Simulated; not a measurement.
# F2S2Hg2, PBE: a self-consistent calculation at fixed positions

Program: an electronic-structure code (development build), plane waves with its own PAW datasets. The cell is a known structure type with other elements put in, then strained and with its atoms displaced. It was generated, and needn't be a real material.

## Input

Lengths are in Å, energies in eV and positions fractional. Keys for the starting density, mixing and convergence are left out.

```yaml
crystal:
  lattice:
    - [3.963852, -0.077965, 0.049528]
    - [-0.077965, 3.86002, 0.043909]
    - [0.0862, 0.076422, 6.861188]
  atoms:
    - { symbol: F, position: [0.754316, 0.249306, 0.994319] }
    - { symbol: F, position: [0.250766, 0.763442, 0.00388] }
    - { symbol: S, position: [0.249472, 0.245229, 0.642309] }
    - { symbol: S, position: [0.741577, 0.75185, 0.351735] }
    - { symbol: Hg, position: [0.250001, 0.258869, 0.232986] }
    - { symbol: Hg, position: [0.746616, 0.749656, 0.765359] }
kpoints:
  mp_grid: { grid: [5, 5, 3], shift: [0.0, 0.0, 0.0] }
magnetization:
  spin_polarized: false
scf:
  occupations: { method: fermi_dirac, width: 0.0131 }
  lower_state_search: "off"
hamiltonian:
  pseudopotentials: { kind: paw }
  xc: pbe
basis:
  ecutwfc: 420
```

## Result

- Free energy: -31043.7338 eV per cell, -5173.9556 eV per atom (its zero depends on the PAW datasets)
- Energy extrapolated to zero smearing: -31043.7310 eV per cell
- Valence electrons: 66
- k-points at the start of the run: 38
- Spin: not polarised

Electrons near each atom are the smooth valence density's integral over a sphere (radii in Å: F 0.96, S 1.32, Hg 1.40). The spheres may overlap, only waves up to 11 Å⁻¹ are summed, and the values aren't ionic charges.

| Atom | Electrons |
|---|---|
| F 1 | 6.62 |
| F 2 | 6.62 |
| S 3 | 4.97 |
| S 4 | 4.96 |
| Hg 5 | 18.30 |
| Hg 6 | 18.30 |

Long-wave Fourier components of the smooth valence density, as its integral over the cell times exp(-iG·r), in electrons:

| h k l | d, Å | Re | Im |
|---|---|---|---|
| 0 0 1 | 6.858 | 10.9 | -0.02 |
| 1 0 0 | 3.961 | -0.36 | -0.01 |
| 0 1 0 | 3.857 | -0.16 | 0.00 |
| 1 0 1 | 3.469 | -22.7 | -0.19 |
| 0 0 2 | 3.429 | -16.8 | -0.21 |
| 0 1 1 | 3.396 | -21.6 | 0.69 |
| 1 0 -1 | 3.392 | 22.8 | 0.09 |
| 0 1 -1 | 3.329 | 22.1 | -0.82 |
| 1 -1 0 | 2.821 | 17.4 | 0.71 |
| 1 1 0 | 2.709 | -16.6 | -0.36 |
| 1 0 2 | 2.626 | -8.30 | -0.33 |
| 1 -1 1 | 2.610 | -9.66 | -0.27 |
| 1 -1 -1 | 2.607 | -10.7 | -0.13 |
| 0 1 2 | 2.593 | -6.27 | -0.14 |

This state isn't known to be the ground state.
